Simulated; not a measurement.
# Cl6Fe2, PBE +U: a self-consistent calculation at fixed positions

Program: an electronic-structure code (development build), plane waves with its own PAW datasets. The cell is a known structure type with other elements put in, at an estimated volume. It was generated, and needn't be a real material.

## Input

Lengths are in Å, energies in eV and positions fractional. Keys for the starting density, mixing and convergence are left out.

```yaml
crystal:
  lattice:
    - [2.945164, 5.09835, 0.0]
    - [2.945164, -5.09835, 0.0]
    - [1.963182, 0.0, -5.637479]
  atoms:
    - { symbol: Cl, position: [0.226, 0.226, 0.781] }
    - { symbol: Cl, position: [0.774, 0.774, 0.219] }
    - { symbol: Cl, position: [0.425, 0.075, 0.219] }
    - { symbol: Cl, position: [0.925, 0.575, 0.781] }
    - { symbol: Cl, position: [0.575, 0.925, 0.781] }
    - { symbol: Cl, position: [0.075, 0.425, 0.219] }
    - { symbol: Fe, position: [0.167, 0.833, 0.0], spin: 4.0 }
    - { symbol: Fe, position: [0.833, 0.167, 0.0], spin: -4.0 }
kpoints:
  mp_grid: { grid: [4, 4, 3], shift: [0.5, 0.5, 0.5] }
magnetization:
  spin_polarized: true
scf:
  occupations: { method: fermi_dirac }
hamiltonian:
  pseudopotentials: { kind: paw }
  xc: pbe
  hubbard:
    projectors: all-electron-ortho-atomic
    sites:
      - { species: Fe, l: d, u_eff: 5.03 }
      - { species: Cl, l: p, u_eff: 0.0 }
    v: [{ species: [Fe, Cl], l: [d, p], v: 1.53, r_cut: 2.723 }]
basis:
  ecutwfc: 420
```

## Result

- Free energy: -15440.7769 eV per cell, -1930.0971 eV per atom (its zero depends on the PAW datasets)
- Energy extrapolated to zero smearing: -15440.7769 eV per cell
- Valence electrons: 74
- k-points at the start of the run: 16
- Spin: collinear
- Total spin moment of the cell: about 0.0 μB

Electrons near each atom are the smooth valence density's integral over a sphere (radii in Å: Cl 1.28, Fe 1.40). The spheres may overlap, only waves up to 11 Å⁻¹ are summed, and the values aren't ionic charges. The spin moments are the program's own, from other spheres that don't overlap.

| Atom | Electrons | Spin moment, μB |
|---|---|---|
| Cl 1 | 6.30 | 0.00 |
| Cl 2 | 6.30 | 0.00 |
| Cl 3 | 6.31 | 0.00 |
| Cl 4 | 6.31 | 0.00 |
| Cl 5 | 6.31 | 0.00 |
| Cl 6 | 6.31 | 0.00 |
| Fe 7 | 15.70 | 3.80 |
| Fe 8 | 15.70 | -3.80 |

Long-wave Fourier components of the smooth valence density, as the integral over the cell of the density times exp(-iG·r), in electrons:

| h k l | d, Å | Re | Im |
|---|---|---|---|
| 0 0 1 | 5.638 | 34.9 | 0.00 |
| 1 -1 0 | 5.098 | -15.8 | 0.00 |
| 0 1 0 | 4.883 | 15.1 | 0.00 |
| 1 0 0 | 4.883 | 15.1 | 0.00 |
| 0 1 1 | 4.367 | 14.2 | 0.00 |
| 1 0 1 | 4.367 | 14.2 | 0.00 |
| 1 -1 1 | 3.781 | -12.8 | 0.00 |
| 1 -1 -1 | 3.781 | -12.8 | 0.00 |
| 0 1 -1 | 3.255 | 11.2 | 0.00 |
| 1 0 -1 | 3.255 | 11.2 | 0.00 |
| 1 1 1 | 2.901 | 20.1 | 0.00 |
| 1 -2 0 | 2.900 | -20.9 | 0.00 |
| 2 -1 0 | 2.900 | -20.9 | 0.00 |
| 0 1 2 | 2.819 | 10.0 | 0.00 |

This state isn't known to be the ground state.
